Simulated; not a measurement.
# P2SrIr2, PBE: a self-consistent calculation at fixed positions

Program: an electronic-structure code (development build), plane waves with its own PAW datasets. The cell is a known structure type with other elements put in, then strained and with its atoms displaced. It was generated, and needn't be a real material.

## Input

Lengths are in Å, energies in eV and positions fractional. Keys for the starting density, mixing and convergence are left out.

```yaml
crystal:
  lattice:
    - [0.007925, 3.948419, -0.024648]
    - [3.954826, 0.007925, -0.010901]
    - [1.998054, 2.015884, -6.100695]
  atoms:
    - { symbol: P, position: [0.330516, 0.337623, 0.307888] }
    - { symbol: P, position: [0.640142, 0.650435, 0.710804] }
    - { symbol: Sr, position: [0.983854, 0.994321, 0.010496] }
    - { symbol: Ir, position: [0.743145, 0.231671, 0.515667], spin: 1, spin_axis: [0.17014, 0.76795, 0.6175] }
    - { symbol: Ir, position: [0.255682, 0.760414, 0.497403], spin: 1, spin_axis: [-0.78347, 0.58202, -0.21778] }
kpoints:
  mp_grid: { grid: [5, 5, 3], shift: [0.5, 0.0, 0.5] }
magnetization:
  noncollinear: true
  spin_orbit: false
scf:
  occupations: { method: fermi_dirac, width: 0.0238 }
hamiltonian:
  pseudopotentials: { kind: paw }
  xc: pbe
basis:
  ecutwfc: 420
```

## Result

- Free energy: -28929.9737 eV per cell, -5785.9947 eV per atom (its zero depends on the PAW datasets)
- Energy extrapolated to zero smearing: -28929.9726 eV per cell
- Valence electrons: 54
- k-points at the start of the run: 38
- Spin: spinor wavefunctions, with every site's spin moment under 0.01 μB

Electrons near each atom are the smooth valence density's integral over a sphere (radii in Å: P 1.39, Sr 1.40, Ir 1.40). The spheres may overlap, only waves up to 11 Å⁻¹ are summed, and the values aren't ionic charges.

| Atom | Electrons |
|---|---|
| P 1 | 5.35 |
| P 2 | 5.26 |
| Sr 3 | 8.02 |
| Ir 4 | 16.43 |
| Ir 5 | 16.43 |

Long-wave Fourier components of the smooth valence density, as the integral over the cell of the density times exp(-iG·r), in electrons:

| h k l | d, Å | Re | Im |
|---|---|---|---|
| 0 0 1 | 6.082 | -23.9 | 0.82 |
| 1 0 1 | 3.769 | 2.09 | 0.12 |
| 0 1 1 | 3.767 | 1.65 | -0.09 |
| 0 1 0 | 3.755 | 5.02 | 0.15 |
| 1 0 0 | 3.742 | 1.86 | 0.32 |
| 0 0 2 | 3.041 | 21.4 | -1.88 |
| 1 0 2 | 2.846 | 8.59 | -0.32 |
| 0 1 2 | 2.839 | 6.61 | -0.61 |
| 0 1 -1 | 2.824 | 4.30 | 0.53 |
| 1 0 -1 | 2.811 | 8.78 | 1.21 |
| 1 1 1 | 2.800 | -11.3 | 0.77 |
| 1 -1 0 | 2.789 | -11.3 | 0.85 |
| 1 1 2 | 2.555 | 19.9 | -0.90 |
| 1 -1 1 | 2.540 | 19.4 | -1.04 |

This state isn't known to be the ground state.
